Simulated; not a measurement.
# Te, a composed functional: a self-consistent calculation at fixed positions

Program: an electronic-structure code (development build), plane waves with its own PAW datasets. The system is an isolated atom, molecule or cluster in a periodic box.

## Input

Lengths are in Å, energies in eV and positions fractional. Keys for the starting density, mixing and convergence are left out.

```yaml
crystal:
  lattice:
    - [10.559692, 0.0, 0.0]
    - [0.0, 11.122359, 0.0]
    - [0.0, 0.0, 11.607031]
  atoms:
    - { symbol: Te, position: [0.612218, 0.408042, 0.681449] }
kpoints:
  mp_grid: { grid: [1, 1, 1], shift: [0.0, 0.0, 0.0] }
magnetization:
  spin_polarized: false
scf:
  occupations: { method: fermi_dirac }
  lower_state_search: "off"
hamiltonian:
  pseudopotentials: { kind: paw }
  xc: { exchange: r2scan, correlation: pbesol }
basis:
  ecutwfc: 500
```

## Result

- Free energy: -7001.1244 eV per cell, -7001.1244 eV per atom (its zero depends on the PAW datasets)
- Energy extrapolated to zero smearing: -7000.9335 eV per cell
- Valence electrons: 16
- k-points at the start of the run: 1
- Spin: not polarised

Electrons near each atom are the smooth valence density's integral over a sphere (radii in Å: Te 1.40). The spheres may overlap, only waves up to 11 Å⁻¹ are summed, and the values aren't ionic charges.

| Atom | Electrons |
|---|---|
| Te 1 | 13.81 |

Long-wave Fourier components of the smooth valence density, as its integral over the cell times exp(-iG·r), in electrons:

| h k l | d, Å | Re | Im |
|---|---|---|---|
| 0 0 1 | 11.607 | -6.39 | 13.9 |
| 0 1 0 | 11.122 | -12.8 | -8.32 |
| 1 0 0 | 10.560 | -11.5 | 9.82 |
| 0 1 1 | 8.031 | 12.3 | -7.78 |
| 0 1 -1 | 8.031 | -2.14 | 14.4 |
| 1 0 1 | 7.811 | -3.93 | -14.0 |
| 1 0 -1 | 7.811 | 13.2 | 6.12 |
| 1 1 0 | 7.658 | 14.4 | -1.84 |
| 1 -1 0 | 7.658 | 4.11 | -13.9 |
| 1 1 1 | 6.392 | -4.15 | 13.2 |
| 1 1 -1 | 6.392 | -7.35 | -11.8 |
| 1 -1 1 | 6.392 | 10.5 | 9.14 |
| 1 -1 -1 | 6.392 | -13.7 | 1.98 |
| 0 0 2 | 5.803 | -8.79 | -10.2 |

This state isn't known to be the ground state.
